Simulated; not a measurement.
# Cu2Cr4Te8, PBE: a self-consistent calculation at fixed positions

Program: an electronic-structure code (development build), plane waves with its own PAW datasets. The cell is a known structure type with other elements put in, then strained and with its atoms displaced. It was generated, and needn't be a real material.

## Input

Lengths are in Å, energies in eV and positions fractional. Keys for the starting density, mixing and convergence are left out.

```yaml
crystal:
  lattice:
    - [0.195519, 5.538542, 5.454433]
    - [5.604066, 0.161048, 5.488904]
    - [5.578542, 5.547489, 0.186572]
  atoms:
    - { symbol: Cu, position: [0.122485, 0.12831, 0.131909] }
    - { symbol: Cu, position: [0.877041, 0.866248, 0.870595] }
    - { symbol: Cr, position: [0.507386, 0.507443, 0.486215] }
    - { symbol: Cr, position: [0.018548, 0.493074, 0.500272] }
    - { symbol: Cr, position: [0.500394, 0.507952, 0.002709] }
    - { symbol: Cr, position: [0.513712, 0.99896, 0.49857] }
    - { symbol: Te, position: [0.249562, 0.262677, 0.268188] }
    - { symbol: Te, position: [0.267844, 0.7518, 0.741552] }
    - { symbol: Te, position: [0.290373, 0.256843, 0.717616] }
    - { symbol: Te, position: [0.748218, 0.270497, 0.742578] }
    - { symbol: Te, position: [0.724292, 0.255513, 0.263487] }
    - { symbol: Te, position: [0.744301, 0.739502, 0.754688] }
    - { symbol: Te, position: [0.244343, 0.731193, 0.270786] }
    - { symbol: Te, position: [0.736147, 0.749767, 0.269924] }
kpoints:
  mp_grid: { grid: [3, 3, 3], shift: [0.5, 0.5, 0.0] }
magnetization:
  spin_polarized: false
scf:
  occupations: { method: fermi_dirac }
  lower_state_search: "off"
hamiltonian:
  pseudopotentials: { kind: paw }
  xc: pbe
basis:
  ecutwfc: 420
```

## Result

- Free energy: -82599.2094 eV per cell, -5899.9435 eV per atom (its zero depends on the PAW datasets)
- Energy extrapolated to zero smearing: -82598.8053 eV per cell
- Valence electrons: 222
- k-points at the start of the run: 14
- Spin: not polarised

Electrons near each atom are the smooth valence density's integral over a sphere (radii in Å: Cu 1.40, Cr 1.40, Te 1.40). The spheres may overlap, only waves up to 11 Å⁻¹ are summed, and the values aren't ionic charges.

| Atom | Electrons |
|---|---|
| Cu 1 | 18.68 |
| Cu 2 | 18.83 |
| Cr 3 | 13.54 |
| Cr 4 | 13.45 |
| Cr 5 | 13.39 |
| Cr 6 | 13.50 |
| Te 7 | 14.21 |
| Te 8 | 14.20 |
| Te 9 | 14.26 |
| Te 10 | 14.17 |
| Te 11 | 14.27 |
| Te 12 | 14.24 |
| Te 13 | 14.27 |
| Te 14 | 14.22 |

Long-wave Fourier components of the smooth valence density, as its integral over the cell times exp(-iG·r), in electrons:

| h k l | d, Å | Re | Im |
|---|---|---|---|
| 1 1 1 | 6.495 | 4.41 | -3.13 |
| 0 1 0 | 6.246 | -7.41 | 1.22 |
| 0 0 1 | 6.204 | -11.0 | -1.53 |
| 1 0 0 | 6.194 | -8.32 | 0.57 |
| 0 1 1 | 5.488 | -2.47 | 3.93 |
| 1 0 1 | 5.459 | -0.57 | 2.18 |
| 1 1 0 | 5.374 | -0.51 | 2.95 |
| 1 1 2 | 3.930 | -32.7 | 0.01 |
| 1 2 1 | 3.919 | -32.6 | 0.10 |
| 2 1 1 | 3.882 | -31.9 | 2.06 |
| 1 -1 0 | 3.813 | 32.0 | 0.24 |
| 0 1 -1 | 3.779 | 32.4 | 2.06 |
| 1 0 -1 | 3.765 | 33.2 | 4.09 |
| 1 2 2 | 3.376 | -39.1 | 1.35 |

This state isn't known to be the ground state.
